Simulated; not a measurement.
# Cd2Pd4O8, PBE: a self-consistent calculation at fixed positions

Program: an electronic-structure code (development build), plane waves with its own PAW datasets. The cell is a slab in vacuum. It was generated, and needn't be a real material.

## Input

Lengths are in Å, energies in eV and positions fractional. Keys for the starting density, mixing and convergence are left out.

```yaml
crystal:
  lattice:
    - [6.187663, 0.0, 0.0]
    - [2.947862, -5.484157, 0.0]
    - [0.0, 0.0, 12.831693]
  atoms:
    - { symbol: Cd, position: [0.035669, 0.014777, 0.036928] }
    - { symbol: Cd, position: [0.360192, 0.366675, 0.135308] }
    - { symbol: Pd, position: [0.814899, 0.895569, 0.286736] }
    - { symbol: Pd, position: [0.666588, 0.69975, 0.083388] }
    - { symbol: Pd, position: [0.313702, 0.881482, 0.248016] }
    - { symbol: Pd, position: [0.863916, 0.349429, 0.273078] }
    - { symbol: O, position: [0.530642, 0.498458, 0.16908] }
    - { symbol: O, position: [0.008959, 0.043073, 0.183463] }
    - { symbol: O, position: [0.968016, 0.566518, 0.186656] }
    - { symbol: O, position: [0.13962, 0.707187, 0.357884] }
    - { symbol: O, position: [0.694458, 0.667855, 0.344458] }
    - { symbol: O, position: [0.12368, 0.21538, 0.375787] }
    - { symbol: O, position: [0.534307, 0.956473, 0.17407] }
    - { symbol: O, position: [0.638976, 0.242936, 0.383535] }
kpoints:
  mp_grid: { grid: [4, 4, 1], shift: [0.5, 0.0, 0.0] }
magnetization:
  spin_polarized: false
scf:
  occupations: { method: fermi_dirac }
  lower_state_search: "off"
hamiltonian:
  pseudopotentials: { kind: paw }
  xc: pbe
basis:
  ecutwfc: 420
```

## Result

- Free energy: -48913.1034 eV per cell, -3493.7931 eV per atom (its zero depends on the PAW datasets)
- Energy extrapolated to zero smearing: -48912.8795 eV per cell
- Valence electrons: 160
- k-points at the start of the run: 8
- Spin: not polarised

Electrons near each atom are the smooth valence density's integral over a sphere (radii in Å: Cd 1.40, Pd 1.40, O 0.95). The spheres may overlap, only waves up to 11 Å⁻¹ are summed, and the values aren't ionic charges.

| Atom | Electrons |
|---|---|
| Cd 1 | 18.89 |
| Cd 2 | 19.52 |
| Pd 3 | 17.29 |
| Pd 4 | 17.50 |
| Pd 5 | 17.59 |
| Pd 6 | 17.59 |
| O 7 | 5.85 |
| O 8 | 5.81 |
| O 9 | 5.56 |
| O 10 | 5.34 |
| O 11 | 5.48 |
| O 12 | 5.34 |
| O 13 | 5.75 |
| O 14 | 5.26 |

Long-wave Fourier components of the smooth valence density, as its integral over the cell times exp(-iG·r), in electrons:

| h k l | d, Å | Re | Im |
|---|---|---|---|
| 0 0 1 | 12.832 | 34.9 | -118 |
| 0 0 2 | 6.416 | -40.3 | -24.2 |
| 0 1 0 | 5.484 | 12.7 | 9.05 |
| 1 0 0 | 5.450 | 10.4 | 12.0 |
| 1 1 0 | 5.327 | 9.09 | -16.7 |
| 0 1 1 | 5.043 | 12.0 | 0.65 |
| 0 1 -1 | 5.043 | -2.00 | 9.88 |
| 1 0 1 | 5.016 | 7.82 | -8.76 |
| 1 0 -1 | 5.016 | -12.8 | -1.60 |
| 1 1 1 | 4.920 | -5.95 | -7.58 |
| 1 1 -1 | 4.920 | 15.9 | -4.51 |
| 0 0 3 | 4.277 | 9.36 | -2.63 |
| 0 1 2 | 4.169 | 3.90 | 3.38 |
| 0 1 -2 | 4.169 | 0.61 | -11.2 |

This state isn't known to be the ground state.
